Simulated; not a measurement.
# RbAg, PBE: a self-consistent calculation at fixed positions

Program: an electronic-structure code (development build), plane waves with its own PAW datasets. The cell is a known structure type with other elements put in, at an estimated volume. It was generated, and needn't be a real material.

## Input

Lengths are in Å, energies in eV and positions fractional. Keys for the starting density, mixing and convergence are left out.

```yaml
crystal:
  lattice:
    - [0.0, 3.280717, 3.280717]
    - [3.280717, 0.0, 3.280717]
    - [3.280717, 3.280717, 0.0]
  atoms:
    - { symbol: Rb, position: [0.0, 0.0, 0.0] }
    - { symbol: Ag, position: [0.5, 0.5, 0.5] }
kpoints:
  mp_grid: { grid: [5, 5, 5], shift: [0.0, 0.0, 0.0] }
magnetization:
  spin_polarized: false
scf:
  occupations: { method: fermi_dirac }
  lower_state_search: "off"
hamiltonian:
  pseudopotentials: { kind: paw }
  xc: pbe
basis:
  ecutwfc: 420
```

## Result

- Free energy: -10857.2879 eV per cell, -5428.6439 eV per atom (its zero depends on the PAW datasets)
- Energy extrapolated to zero smearing: -10857.2876 eV per cell
- Valence electrons: 28
- k-points at the start of the run: 10
- Spin: not polarised

Electrons near each atom are the smooth valence density's integral over a sphere (radii in Å: Rb 1.40, Ag 1.40). The spheres may overlap, only waves up to 11 Å⁻¹ are summed, and the values aren't ionic charges.

| Atom | Electrons |
|---|---|
| Rb 1 | 7.50 |
| Ag 2 | 18.04 |

Long-wave Fourier components of the smooth valence density, as its integral over the cell times exp(-iG·r), in electrons:

| h k l | d, Å | Re | Im |
|---|---|---|---|
| 0 0 1 | 3.788 | -9.30 | 0.00 |
| 0 1 0 | 3.788 | -9.30 | 0.00 |
| 1 0 0 | 3.788 | -9.30 | 0.00 |
| 1 1 1 | 3.788 | -9.30 | 0.00 |
| 0 1 1 | 3.281 | 18.1 | 0.00 |
| 1 0 1 | 3.281 | 18.1 | 0.00 |
| 1 1 0 | 3.281 | 18.1 | 0.00 |
| 0 1 -1 | 2.320 | 12.7 | 0.00 |
| 1 0 -1 | 2.320 | 12.7 | 0.00 |
| 1 1 2 | 2.320 | 12.7 | 0.00 |
| 1 2 1 | 2.320 | 12.7 | 0.00 |
| 1 -1 0 | 2.320 | 12.7 | 0.00 |
| 2 1 1 | 2.320 | 12.7 | 0.00 |
| 0 1 2 | 1.978 | -6.45 | 0.00 |

This state isn't known to be the ground state.
